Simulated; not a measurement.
# Se6Nb2La2, PBE with spin-orbit coupling: a self-consistent calculation at fixed positions

Program: an electronic-structure code (development build), plane waves with its own PAW datasets. The cell is a known structure type with other elements put in, then strained and with its atoms displaced. It was generated, and needn't be a real material.

## Input

Lengths are in Å, energies in eV and positions fractional. Keys for the starting density, mixing and convergence are left out.

```yaml
crystal:
  lattice:
    - [3.797364, -0.006762, 0.103736]
    - [1.909609, -6.622201, -0.243312]
    - [-0.241408, -0.425078, -9.366321]
  atoms:
    - { symbol: Se, position: [0.0674, 0.834754, 0.769695] }
    - { symbol: Se, position: [0.914103, 0.18892, 0.242438] }
    - { symbol: Nb, position: [0.966883, 0.998585, 0.992416] }
    - { symbol: Nb, position: [0.032174, 0.00443, 0.492534] }
    - { symbol: La, position: [0.718522, 0.557403, 0.74845] }
    - { symbol: La, position: [0.287137, 0.503717, 0.257046] }
    - { symbol: Se, position: [0.366432, 0.286213, 0.950535] }
    - { symbol: Se, position: [0.67295, 0.691094, 0.440955] }
    - { symbol: Se, position: [0.643527, 0.679601, 0.063007] }
    - { symbol: Se, position: [0.364871, 0.302123, 0.556488] }
kpoints:
  mp_grid: { grid: [5, 3, 2], shift: [0.5, 0.5, 0.5] }
magnetization:
  noncollinear: true
  spin_orbit: true
scf:
  occupations: { method: gaussian, width: 0.0191 }
hamiltonian:
  pseudopotentials: { kind: paw_fr }
  xc: pbe
basis:
  ecutwfc: 420
```

## Result

- Free energy: -54442.5706 eV per cell, -5444.2571 eV per atom (its zero depends on the PAW datasets)
- Energy extrapolated to zero smearing: -54442.5692 eV per cell
- Valence electrons: 144
- k-points at the start of the run: 15
- Spin: spinor wavefunctions, with every site's spin moment under 0.01 μB

Electrons near each atom are the smooth valence density's integral over a sphere (radii in Å: Se 1.40, Nb 1.40, La 1.40). The spheres may overlap, only waves up to 11 Å⁻¹ are summed, and the values aren't ionic charges.

| Atom | Electrons |
|---|---|
| Se 1 | 15.42 |
| Se 2 | 15.24 |
| Nb 3 | 11.19 |
| Nb 4 | 11.03 |
| La 5 | 8.38 |
| La 6 | 8.40 |
| Se 7 | 15.10 |
| Se 8 | 15.14 |
| Se 9 | 15.18 |
| Se 10 | 15.06 |

Long-wave Fourier components of the smooth valence density, as its integral over the cell times exp(-iG·r), in electrons:

| h k l | d, Å | Re | Im |
|---|---|---|---|
| 0 0 1 | 9.328 | 2.16 | -1.57 |
| 0 1 0 | 6.598 | -1.16 | 0.79 |
| 0 1 1 | 5.631 | -7.24 | 4.21 |
| 0 1 -1 | 5.172 | 10.9 | -3.73 |
| 0 0 2 | 4.664 | 19.3 | 2.93 |
| 0 1 2 | 3.981 | 0.82 | 0.48 |
| 0 1 -2 | 3.657 | 7.74 | -7.37 |
| 1 1 0 | 3.652 | 9.48 | -0.08 |
| 1 0 0 | 3.639 | 5.63 | 3.48 |
| 1 0 -1 | 3.481 | -14.2 | 1.31 |
| 1 1 -1 | 3.432 | 21.4 | 3.07 |
| 1 1 1 | 3.371 | -15.2 | 0.73 |
| 1 0 1 | 3.306 | 14.3 | 2.11 |
| 0 2 0 | 3.299 | -26.5 | -6.26 |

A later search on this cell and these settings reached a state 21 meV per atom lower, so the state above isn't the ground state.
